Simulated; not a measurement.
# GeBaP2O8, PBE: a self-consistent calculation at fixed positions

Program: an electronic-structure code (development build), plane waves with its own PAW datasets. The cell is strained, with displaced atoms. It was generated, and needn't be a real material.

## Input

Lengths are in Å, energies in eV and positions fractional. Keys for the starting density, mixing and convergence are left out.

```yaml
crystal:
  lattice:
    - [3.956014, 2.540211, -0.033288]
    - [4.016124, -2.634563, -0.000254]
    - [0.69898, 0.042131, -7.732849]
  atoms:
    - { symbol: Ge, position: [0.006608, 0.976671, 0.991203] }
    - { symbol: Ba, position: [0.990437, 0.009122, 0.497361] }
    - { symbol: P, position: [0.367956, 0.393707, 0.808464] }
    - { symbol: P, position: [0.629496, 0.597061, 0.198197] }
    - { symbol: O, position: [0.23455, 0.21491, 0.972035] }
    - { symbol: O, position: [0.783192, 0.765173, 0.046369] }
    - { symbol: O, position: [0.322295, 0.341228, 0.623934] }
    - { symbol: O, position: [0.677887, 0.697661, 0.375101] }
    - { symbol: O, position: [0.731588, 0.244508, 0.826719] }
    - { symbol: O, position: [0.774516, 0.271627, 0.178413] }
    - { symbol: O, position: [0.294123, 0.7729, 0.172898] }
    - { symbol: O, position: [0.21393, 0.735148, 0.830661] }
kpoints:
  mp_grid: { grid: [4, 4, 3], shift: [0.0, 0.5, 0.0] }
magnetization:
  spin_polarized: false
scf:
  occupations: { method: fermi_dirac }
  lower_state_search: "off"
hamiltonian:
  pseudopotentials: { kind: paw }
  xc: pbe
basis:
  ecutwfc: 420
```

## Result

- Free energy: -16301.5127 eV per cell, -1358.4594 eV per atom (its zero depends on the PAW datasets)
- Energy extrapolated to zero smearing: -16301.5127 eV per cell
- Valence electrons: 82
- k-points at the start of the run: 24
- Spin: not polarised

Electrons near each atom are the smooth valence density's integral over a sphere (radii in Å: Ge 1.40, Ba 1.40, P 1.39, O 0.95). The spheres may overlap, only waves up to 11 Å⁻¹ are summed, and the values aren't ionic charges.

| Atom | Electrons |
|---|---|
| Ge 1 | 14.91 |
| Ba 2 | 7.31 |
| P 3 | 9.07 |
| P 4 | 10.04 |
| O 5 | 5.80 |
| O 6 | 5.92 |
| O 7 | 5.87 |
| O 8 | 5.85 |
| O 9 | 5.91 |
| O 10 | 6.03 |
| O 11 | 6.02 |
| O 12 | 6.07 |

Long-wave Fourier components of the smooth valence density, as the integral over the cell of the density times exp(-iG·r), in electrons:

| h k l | d, Å | Re | Im |
|---|---|---|---|
| 0 0 1 | 7.729 | 21.2 | -0.38 |
| 0 1 0 | 4.383 | 9.07 | 1.86 |
| 1 0 0 | 4.286 | 9.83 | 0.07 |
| 1 1 0 | 3.967 | 19.6 | 0.66 |
| 0 1 1 | 3.882 | 20.3 | 1.20 |
| 0 0 2 | 3.865 | 9.40 | 0.72 |
| 1 0 1 | 3.850 | 21.3 | 0.22 |
| 0 1 -1 | 3.747 | -2.28 | 1.98 |
| 1 1 1 | 3.673 | -4.51 | 1.81 |
| 1 0 -1 | 3.654 | -2.42 | -2.47 |
| 1 1 -1 | 3.402 | 22.8 | -1.64 |
| 1 0 2 | 2.963 | 12.5 | 0.35 |
| 0 1 2 | 2.960 | 12.6 | 3.18 |
| 1 1 2 | 2.909 | -2.86 | 3.15 |

This state isn't known to be the ground state.
